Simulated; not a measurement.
# Cl8Tl2PdHg2, PBE: a self-consistent calculation at fixed positions

Program: an electronic-structure code (development build), plane waves with its own PAW datasets. The cell is disordered. It was generated, and needn't be a real material.

## Input

Lengths are in Å, energies in eV and positions fractional. Keys for the starting density, mixing and convergence are left out.

```yaml
crystal:
  lattice:
    - [7.520024, -0.770684, -0.117015]
    - [-1.42705, 6.113152, -1.130778]
    - [0.532428, -1.580686, 8.156412]
  atoms:
    - { symbol: Cl, position: [0.111263, 0.020263, 0.750463] }
    - { symbol: Cl, position: [0.729195, 0.022299, 0.473174] }
    - { symbol: Tl, position: [0.471425, 0.997708, 0.183287] }
    - { symbol: Tl, position: [0.026935, 0.021782, 0.163564] }
    - { symbol: Pd, position: [0.99625, 0.542422, 0.447724] }
    - { symbol: Cl, position: [0.051719, 0.429806, 0.992956] }
    - { symbol: Cl, position: [0.682385, 0.083882, 0.861765] }
    - { symbol: Hg, position: [0.71164, 0.530781, 0.173098] }
    - { symbol: Hg, position: [0.815264, 0.577741, 0.806103] }
    - { symbol: Cl, position: [0.326369, 0.514974, 0.238176] }
    - { symbol: Cl, position: [0.41064, 0.762679, 0.596729] }
    - { symbol: Cl, position: [0.241419, 0.273836, 0.528468] }
    - { symbol: Cl, position: [0.420662, 0.489338, 0.901952] }
kpoints:
  mp_grid: { grid: [3, 3, 3], shift: [0.0, 0.5, 0.5] }
magnetization:
  spin_polarized: false
scf:
  occupations: { method: fermi_dirac }
  lower_state_search: "off"
hamiltonian:
  pseudopotentials: { kind: paw }
  xc: pbe
basis:
  ecutwfc: 420
```

## Result

- Free energy: -66123.2654 eV per cell, -5086.4050 eV per atom (its zero depends on the PAW datasets)
- Energy extrapolated to zero smearing: -66123.0877 eV per cell
- Valence electrons: 140
- k-points at the start of the run: 14
- Spin: not polarised

Electrons near each atom are the smooth valence density's integral over a sphere (radii in Å: Cl 1.28, Tl 1.40, Pd 1.40, Hg 1.40). The spheres may overlap, only waves up to 11 Å⁻¹ are summed, and the values aren't ionic charges.

| Atom | Electrons |
|---|---|
| Cl 1 | 6.00 |
| Cl 2 | 6.05 |
| Tl 3 | 11.12 |
| Tl 4 | 11.12 |
| Pd 5 | 16.78 |
| Cl 6 | 6.05 |
| Cl 7 | 6.04 |
| Hg 8 | 18.39 |
| Hg 9 | 18.33 |
| Cl 10 | 6.08 |
| Cl 11 | 5.94 |
| Cl 12 | 6.02 |
| Cl 13 | 6.04 |

Long-wave Fourier components of the smooth valence density, as its integral over the cell times exp(-iG·r), in electrons:

| h k l | d, Å | Re | Im |
|---|---|---|---|
| 0 0 1 | 7.722 | 8.05 | -12.2 |
| 1 0 0 | 7.158 | 13.4 | 18.6 |
| 0 1 -1 | 5.641 | 1.55 | -1.12 |
| 0 1 0 | 5.623 | -26.8 | 7.45 |
| 1 0 -1 | 5.404 | -6.14 | 6.99 |
| 1 -1 0 | 5.310 | -2.23 | -15.8 |
| 1 -1 1 | 5.177 | 16.2 | -10.0 |
| 1 0 1 | 5.108 | -12.0 | 17.6 |
| 1 1 -1 | 3.935 | 13.4 | -9.21 |
| 0 1 -2 | 3.929 | -4.95 | 8.59 |
| 0 1 1 | 3.912 | -3.43 | -4.05 |
| 1 1 0 | 3.869 | -21.3 | -16.9 |
| 0 0 2 | 3.861 | -12.1 | -3.84 |
| 1 -1 -1 | 3.859 | 12.3 | -11.1 |

This state isn't known to be the ground state.
